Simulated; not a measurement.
# BaF2, PBE: a self-consistent calculation at fixed positions

Program: an electronic-structure code (development build), plane waves with its own PAW datasets. The cell is strained, with displaced atoms. It was generated, and needn't be a real material.

## Input

Lengths are in Å, energies in eV and positions fractional. Keys for the starting density, mixing and convergence are left out.

```yaml
crystal:
  lattice:
    - [-0.049653, 2.87067, 3.142559]
    - [3.099916, -0.05554, 3.148446]
    - [3.022577, 2.799217, 0.021799]
  atoms:
    - { symbol: Ba, position: [0.049306, 0.997612, 0.023442] }
    - { symbol: F, position: [0.214997, 0.259156, 0.256715] }
    - { symbol: F, position: [0.747652, 0.789695, 0.697146] }
kpoints:
  mp_grid: { grid: [5, 5, 5], shift: [0.5, 0.0, 0.0] }
magnetization:
  spin_polarized: false
scf:
  occupations: { method: fermi_dirac }
  lower_state_search: "off"
hamiltonian:
  pseudopotentials: { kind: paw }
  xc: pbe
basis:
  ecutwfc: 420
```

## Result

- Free energy: -7571.8319 eV per cell, -2523.9440 eV per atom (its zero depends on the PAW datasets)
- Energy extrapolated to zero smearing: -7571.8319 eV per cell
- Valence electrons: 24
- k-points at the start of the run: 63
- Spin: not polarised

Electrons near each atom are the smooth valence density's integral over a sphere (radii in Å: Ba 1.40, F 0.96). The spheres may overlap, only waves up to 11 Å⁻¹ are summed, and the values aren't ionic charges.

| Atom | Electrons |
|---|---|
| Ba 1 | 7.48 |
| F 2 | 6.74 |
| F 3 | 6.73 |

Long-wave Fourier components of the smooth valence density, as its integral over the cell times exp(-iG·r), in electrons:

| h k l | d, Å | Re | Im |
|---|---|---|---|
| 0 1 0 | 3.542 | 5.73 | -0.11 |
| 1 0 0 | 3.535 | 5.59 | -1.23 |
| 1 1 1 | 3.452 | 3.88 | -1.87 |
| 0 0 1 | 3.420 | 2.14 | -0.93 |
| 1 1 0 | 3.135 | -7.57 | -0.69 |
| 0 1 1 | 3.084 | -7.62 | -0.37 |
| 1 0 1 | 2.861 | -7.55 | -4.20 |
| 1 2 1 | 2.208 | 10.2 | -1.02 |
| 1 0 -1 | 2.188 | 9.90 | -0.48 |
| 1 -1 0 | 2.143 | 9.58 | 1.86 |
| 2 1 1 | 2.119 | 9.19 | 1.02 |
| 0 1 -1 | 2.107 | 9.01 | -2.19 |
| 1 1 2 | 2.054 | 8.78 | 1.43 |
| 1 2 0 | 1.880 | -1.49 | 0.24 |

This state isn't known to be the ground state.
